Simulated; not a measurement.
# Pr2C2Cl2, r2SCAN +U with spin-orbit coupling: a self-consistent calculation at fixed positions

Program: an electronic-structure code (development build), plane waves with its own PAW datasets. The cell is a known structure type with other elements put in, at an estimated volume. It was generated, and needn't be a real material.

## Input

Lengths are in Å, energies in eV and positions fractional. Keys for the starting density, mixing and convergence are left out.

```yaml
crystal:
  lattice:
    - [3.898812, 0.0, 0.0]
    - [0.0, 3.898812, 0.0]
    - [0.0, 0.0, 7.157936]
  atoms:
    - { symbol: Pr, position: [0.25, 0.25, 0.15763], spin: 2, spin_axis: [1.0, 0.0, 0.0] }
    - { symbol: Pr, position: [0.75, 0.75, 0.84237], spin: 2, spin_axis: [1.0, 0.0, 0.0] }
    - { symbol: C, position: [0.75, 0.25, 0.0] }
    - { symbol: C, position: [0.25, 0.75, 0.0] }
    - { symbol: Cl, position: [0.25, 0.25, 0.64087] }
    - { symbol: Cl, position: [0.75, 0.75, 0.35913] }
kpoints:
  mp_grid: { grid: [5, 5, 3], shift: [0.5, 0.5, 0.0] }
magnetization:
  noncollinear: true
  spin_orbit: true
scf:
  occupations: { method: fermi_dirac }
hamiltonian:
  pseudopotentials: { kind: paw_fr }
  xc: r2scan
  hubbard:
    projectors: all-electron-ortho-atomic
    sites: [{ species: Pr, l: f, u_eff: 3.57 }]
basis:
  ecutwfc: 500
```

## Result

- Free energy: -16537.6507 eV per cell, -2756.2751 eV per atom (its zero depends on the PAW datasets)
- Energy extrapolated to zero smearing: -16537.6060 eV per cell
- Valence electrons: 48
- k-points at the start of the run: 75 (the crystal's symmetry wasn't imposed)
- Spin: spinor wavefunctions
- Total spin moment of the cell: about (3.5, 0.0, 0.0) μB

Electrons near each atom are the smooth valence density's integral over a sphere (radii in Å: Pr 1.40, C 1.06, Cl 1.28). The spheres may overlap, only waves up to 11 Å⁻¹ are summed, and the values aren't ionic charges. The spin moments are the program's own, under a smooth weight round each atom that overlaps its neighbours', so an atom can show some of a neighbour's spin and they needn't add up to the total.

| Atom | Electrons | Spin moment (x, y, z), μB |
|---|---|---|
| Pr 1 | 10.80 | 1.70, 0.00, 0.00 |
| Pr 2 | 10.80 | 1.70, 0.00, 0.00 |
| C 3 | 3.82 | 0.07, 0.00, 0.00 |
| C 4 | 3.82 | 0.07, 0.00, 0.00 |
| Cl 5 | 6.24 | -0.04, 0.00, 0.00 |
| Cl 6 | 6.24 | -0.04, 0.00, 0.00 |

Eigenvalues of the Hubbard occupation matrices (spin and orbital together):

- Pr 1 4f: 0.01 0.01 0.01 0.01 0.01 0.01 0.01 0.01 0.02 0.03 0.03 0.05 0.90 0.94
- Pr 2 4f: 0.01 0.01 0.01 0.01 0.01 0.01 0.01 0.01 0.02 0.03 0.03 0.05 0.90 0.94

Long-wave Fourier components of the smooth valence density, as its integral over the cell times exp(-iG·r), in electrons:

| h k l | d, Å | Re | Im |
|---|---|---|---|
| 0 0 1 | 7.158 | 11.5 | 0.00 |
| 0 0 2 | 3.579 | -1.40 | 0.00 |
| 0 1 1 | 3.424 | -4.58 | 0.00 |
| 0 1 -1 | 3.424 | 4.58 | 0.00 |
| 1 0 1 | 3.424 | -4.58 | 0.00 |
| 1 0 -1 | 3.424 | 4.58 | 0.00 |
| 1 1 0 | 2.757 | -11.7 | 0.00 |
| 1 -1 0 | 2.757 | 11.7 | 0.00 |
| 0 1 2 | 2.636 | -14.1 | 0.00 |
| 0 1 -2 | 2.636 | 14.1 | 0.00 |
| 1 0 2 | 2.636 | -14.1 | 0.00 |
| 1 0 -2 | 2.636 | 14.1 | 0.00 |
| 1 1 1 | 2.573 | 2.59 | 0.01 |
| 1 1 -1 | 2.573 | 2.59 | -0.01 |

This state isn't known to be the ground state. An open f shell has many self-consistent states, and a run often ends in a higher one.
